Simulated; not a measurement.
# Cl4Hg4Se4Cu4, r2SCAN +U: a self-consistent calculation at fixed positions

Program: an electronic-structure code (development build), plane waves with its own PAW datasets. The cell is a crystal's, with a point defect. It was generated, and needn't be a real material. It carries a charge of -1 e.

## Input

Lengths are in Å, energies in eV and positions fractional. Keys for the starting density, mixing and convergence are left out.

```yaml
crystal:
  lattice:
    - [7.018047, 0.093161, -0.062285]
    - [0.171126, 12.863927, 0.208777]
    - [-0.038142, 0.069602, 4.302902]
  atoms:
    - { symbol: Cl, position: [0.134479, 0.256289, 0.012913] }
    - { symbol: Hg, position: [0.913301, 0.737203, 0.01251] }
    - { symbol: Hg, position: [0.623549, 0.254489, 0.989353] }
    - { symbol: Hg, position: [0.388531, 0.76637, 0.04664] }
    - { symbol: Se, position: [0.357371, 0.119812, 0.017828] }
    - { symbol: Se, position: [0.650081, 0.90143, 0.947618] }
    - { symbol: Se, position: [0.849611, 0.389417, 0.011802] }
    - { symbol: Se, position: [0.179386, 0.604553, 0.017378] }
    - { symbol: Cu, position: [0.245625, 0.048054, 0.55679] }
    - { symbol: Cu, position: [0.779071, 0.94442, 0.482576] }
    - { symbol: Cu, position: [0.707561, 0.446724, 0.515981] }
    - { symbol: Cu, position: [0.252839, 0.551064, 0.547569] }
    - { symbol: Hg, position: [0.36493, 0.374406, 0.512822] }
    - { symbol: Cl, position: [0.627001, 0.638398, 0.428176] }
    - { symbol: Cl, position: [0.863931, 0.112121, 0.505761] }
    - { symbol: Cl, position: [0.112901, 0.862225, 0.495483] }
kpoints:
  mp_grid: { grid: [3, 2, 4], shift: [0.5, 0.0, 0.5] }
magnetization:
  spin_polarized: false
scf:
  occupations: { method: fermi_dirac }
  lower_state_search: "off"
hamiltonian:
  pseudopotentials: { kind: paw }
  xc: r2scan
  hubbard:
    projectors: all-electron-ortho-atomic
    sites: [{ species: Cu, l: d, u: 2.89, j: 0.97 }]
total_charge: -1
basis:
  ecutwfc: 500
```

## Result

- Free energy: -108077.6895 eV per cell, -6754.8556 eV per atom (its zero depends on the PAW datasets)
- Energy extrapolated to zero smearing: -108077.6182 eV per cell
- Valence electrons: 249
- k-points at the start of the run: 12
- Spin: not polarised

Electrons near each atom are the smooth valence density's integral over a sphere (radii in Å: Cl 1.28, Hg 1.40, Se 1.40, Cu 1.40). The spheres may overlap, only waves up to 11 Å⁻¹ are summed, and the values aren't ionic charges.

| Atom | Electrons |
|---|---|
| Cl 1 | 6.24 |
| Hg 2 | 18.56 |
| Hg 3 | 18.66 |
| Hg 4 | 18.58 |
| Se 5 | 15.11 |
| Se 6 | 15.10 |
| Se 7 | 15.18 |
| Se 8 | 15.27 |
| Cu 9 | 18.30 |
| Cu 10 | 18.61 |
| Cu 11 | 18.42 |
| Cu 12 | 18.71 |
| Hg 13 | 18.64 |
| Cl 14 | 6.22 |
| Cl 15 | 6.23 |
| Cl 16 | 6.22 |

Eigenvalues of the Hubbard occupation matrices (for one spin):

- Cu 9 3d: 0.98 0.98 0.99 0.99 1.00
- Cu 10 3d: 0.96 0.99 0.99 0.99 1.00
- Cu 11 3d: 0.98 0.99 0.99 0.99 0.99
- Cu 12 3d: 0.97 0.98 0.99 0.99 1.00

Long-wave Fourier components of the smooth valence density, as the integral over the cell of the density times exp(-iG·r), in electrons:

| h k l | d, Å | Re | Im |
|---|---|---|---|
| 0 1 0 | 12.855 | -9.11 | 3.17 |
| 1 0 0 | 7.015 | -18.9 | -4.42 |
| 0 2 0 | 6.428 | 8.59 | 15.3 |
| 1 1 0 | 6.229 | 2.08 | 26.4 |
| 1 -1 0 | 6.089 | -6.40 | -9.95 |
| 1 2 0 | 4.804 | -51.5 | -14.6 |
| 1 -2 0 | 4.677 | 62.7 | 4.52 |
| 0 0 1 | 4.301 | 7.93 | 4.93 |
| 0 3 0 | 4.285 | 9.12 | -15.7 |
| 0 1 1 | 4.119 | 13.0 | 16.1 |
| 0 1 -1 | 4.039 | -1.19 | 12.0 |
| 1 3 0 | 3.702 | -3.00 | 2.12 |
| 1 0 -1 | 3.697 | -5.05 | 12.3 |
| 1 0 1 | 3.637 | 4.28 | 9.50 |

This state isn't known to be the ground state.
